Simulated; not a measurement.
# Cd2Ho4Co4, PBE: a self-consistent calculation at fixed positions

Program: an electronic-structure code (development build), plane waves with its own PAW datasets. The cell is a known structure type with other elements put in, then strained and with its atoms displaced. It was generated, and needn't be a real material.

## Input

Lengths are in Å, energies in eV and positions fractional. Keys for the starting density, mixing and convergence are left out.

```yaml
crystal:
  lattice:
    - [7.27162, 0.01157, 0.031339]
    - [0.01157, 7.247489, -0.025869]
    - [0.01579, -0.013034, 3.668595]
  atoms:
    - { symbol: Cd, position: [0.006795, 0.008244, 0.017688] }
    - { symbol: Cd, position: [0.493835, 0.502484, 0.00646] }
    - { symbol: Ho, position: [0.190304, 0.675945, 0.490598] }
    - { symbol: Ho, position: [0.325284, 0.181775, 0.500211] }
    - { symbol: Ho, position: [0.814549, 0.332922, 0.478967] }
    - { symbol: Ho, position: [0.662655, 0.816118, 0.466766] }
    - { symbol: Co, position: [0.389953, 0.878567, 0.979725] }
    - { symbol: Co, position: [0.127485, 0.376385, 0.003447] }
    - { symbol: Co, position: [0.631058, 0.103987, 0.035135] }
    - { symbol: Co, position: [0.884487, 0.609625, 0.998835] }
kpoints:
  mp_grid: { grid: [3, 3, 5], shift: [0.5, 0.0, 0.0] }
magnetization:
  spin_polarized: false
scf:
  occupations: { method: fermi_dirac }
  lower_state_search: "off"
hamiltonian:
  pseudopotentials: { kind: paw }
  xc: pbe
basis:
  ecutwfc: 420
```

## Result

- Free energy: -82282.0807 eV per cell, -8228.2081 eV per atom (its zero depends on the PAW datasets)
- Energy extrapolated to zero smearing: -82280.6910 eV per cell
- Valence electrons: 192
- k-points at the start of the run: 23
- Spin: not polarised

Electrons near each atom are the smooth valence density's integral over a sphere (radii in Å: Cd 1.40, Ho 1.40, Co 1.39). The spheres may overlap, only waves up to 11 Å⁻¹ are summed, and the values aren't ionic charges.

| Atom | Electrons |
|---|---|
| Cd 1 | 18.80 |
| Cd 2 | 18.88 |
| Ho 3 | 19.04 |
| Ho 4 | 19.06 |
| Ho 5 | 19.07 |
| Ho 6 | 19.09 |
| Co 7 | 16.69 |
| Co 8 | 16.64 |
| Co 9 | 16.63 |
| Co 10 | 16.58 |

Long-wave Fourier components of the smooth valence density, as its integral over the cell times exp(-iG·r), in electrons:

| h k l | d, Å | Re | Im |
|---|---|---|---|
| 1 0 0 | 7.271 | -4.26 | -1.77 |
| 0 1 0 | 7.247 | -1.96 | 0.23 |
| 1 1 0 | 5.141 | -12.1 | -3.93 |
| 1 -1 0 | 5.125 | -12.2 | 5.19 |
| 0 0 1 | 3.668 | 24.3 | -9.90 |
| 2 0 0 | 3.636 | -4.80 | -0.95 |
| 0 2 0 | 3.624 | 0.09 | -0.64 |
| 1 0 1 | 3.287 | 9.52 | 0.31 |
| 0 1 -1 | 3.283 | 3.29 | 1.42 |
| 1 0 -1 | 3.264 | -3.20 | 0.23 |
| 0 1 1 | 3.264 | 0.47 | -2.23 |
| 2 1 0 | 3.254 | 9.03 | -1.27 |
| 1 2 0 | 3.247 | -2.53 | 1.03 |
| 2 -1 0 | 3.245 | -1.89 | -9.12 |

This state isn't known to be the ground state.
